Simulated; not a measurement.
# As2Ag6Se6, PBE: a self-consistent calculation at fixed positions

Program: an electronic-structure code (development build), plane waves with its own PAW datasets. The cell is disordered. It was generated, and needn't be a real material.

## Input

Lengths are in Å, energies in eV and positions fractional. Keys for the starting density, mixing and convergence are left out.

```yaml
crystal:
  lattice:
    - [7.572109, 0.265636, -0.148074]
    - [-0.393085, 8.362798, -0.154449]
    - [1.26137, 0.583647, 5.241774]
  atoms:
    - { symbol: As, position: [0.018296, 0.695173, 0.319764] }
    - { symbol: As, position: [0.406734, 0.25053, 0.207386] }
    - { symbol: Ag, position: [0.981281, 0.356769, 0.309992] }
    - { symbol: Ag, position: [0.103387, 0.025526, 0.394101] }
    - { symbol: Ag, position: [0.713, 0.888627, 0.525996] }
    - { symbol: Ag, position: [0.946669, 0.892504, 0.924571] }
    - { symbol: Ag, position: [0.005961, 0.524786, 0.789948] }
    - { symbol: Ag, position: [0.369389, 0.755206, 0.415678] }
    - { symbol: Se, position: [0.6544, 0.653092, 0.007207] }
    - { symbol: Se, position: [0.648159, 0.477608, 0.599096] }
    - { symbol: Se, position: [0.727001, 0.163507, 0.842373] }
    - { symbol: Se, position: [0.347061, 0.963911, 0.926966] }
    - { symbol: Se, position: [0.307523, 0.546127, 0.035026] }
    - { symbol: Se, position: [0.249837, 0.253844, 0.718532] }
kpoints:
  mp_grid: { grid: [3, 2, 4], shift: [0.5, 0.5, 0.0] }
magnetization:
  spin_polarized: false
scf:
  occupations: { method: fermi_dirac }
  lower_state_search: "off"
hamiltonian:
  pseudopotentials: { kind: paw }
  xc: pbe
basis:
  ecutwfc: 420
```

## Result

- Free energy: -88065.0677 eV per cell, -6290.3620 eV per atom (its zero depends on the PAW datasets)
- Energy extrapolated to zero smearing: -88064.9265 eV per cell
- Valence electrons: 240
- k-points at the start of the run: 12
- Spin: not polarised

Electrons near each atom are the smooth valence density's integral over a sphere (radii in Å: As 1.40, Ag 1.40, Se 1.40). The spheres may overlap, only waves up to 11 Å⁻¹ are summed, and the values aren't ionic charges.

| Atom | Electrons |
|---|---|
| As 1 | 13.77 |
| As 2 | 13.59 |
| Ag 3 | 17.85 |
| Ag 4 | 17.91 |
| Ag 5 | 17.83 |
| Ag 6 | 17.88 |
| Ag 7 | 17.89 |
| Ag 8 | 17.85 |
| Se 9 | 14.75 |
| Se 10 | 14.67 |
| Se 11 | 14.70 |
| Se 12 | 14.69 |
| Se 13 | 14.80 |
| Se 14 | 14.73 |

Long-wave Fourier components of the smooth valence density, as its integral over the cell times exp(-iG·r), in electrons:

| h k l | d, Å | Re | Im |
|---|---|---|---|
| 0 1 0 | 8.344 | -3.53 | 15.6 |
| 1 0 0 | 7.394 | 18.8 | -10.4 |
| 1 -1 0 | 5.617 | 10.9 | -2.37 |
| 1 1 0 | 5.455 | -11.4 | -2.88 |
| 0 0 1 | 5.275 | 0.72 | 4.18 |
| 1 0 1 | 4.822 | -31.2 | -9.83 |
| 0 1 1 | 4.636 | 2.90 | 1.52 |
| 0 1 -1 | 4.300 | -14.4 | -2.88 |
| 1 1 1 | 4.282 | -9.58 | 11.6 |
| 0 2 0 | 4.172 | 6.46 | 7.95 |
| 1 -1 1 | 4.076 | 2.51 | -6.52 |
| 1 0 -1 | 3.909 | 15.5 | 0.05 |
| 2 0 0 | 3.697 | -0.28 | 5.90 |
| 1 -2 0 | 3.680 | 27.1 | -7.35 |

This state isn't known to be the ground state.
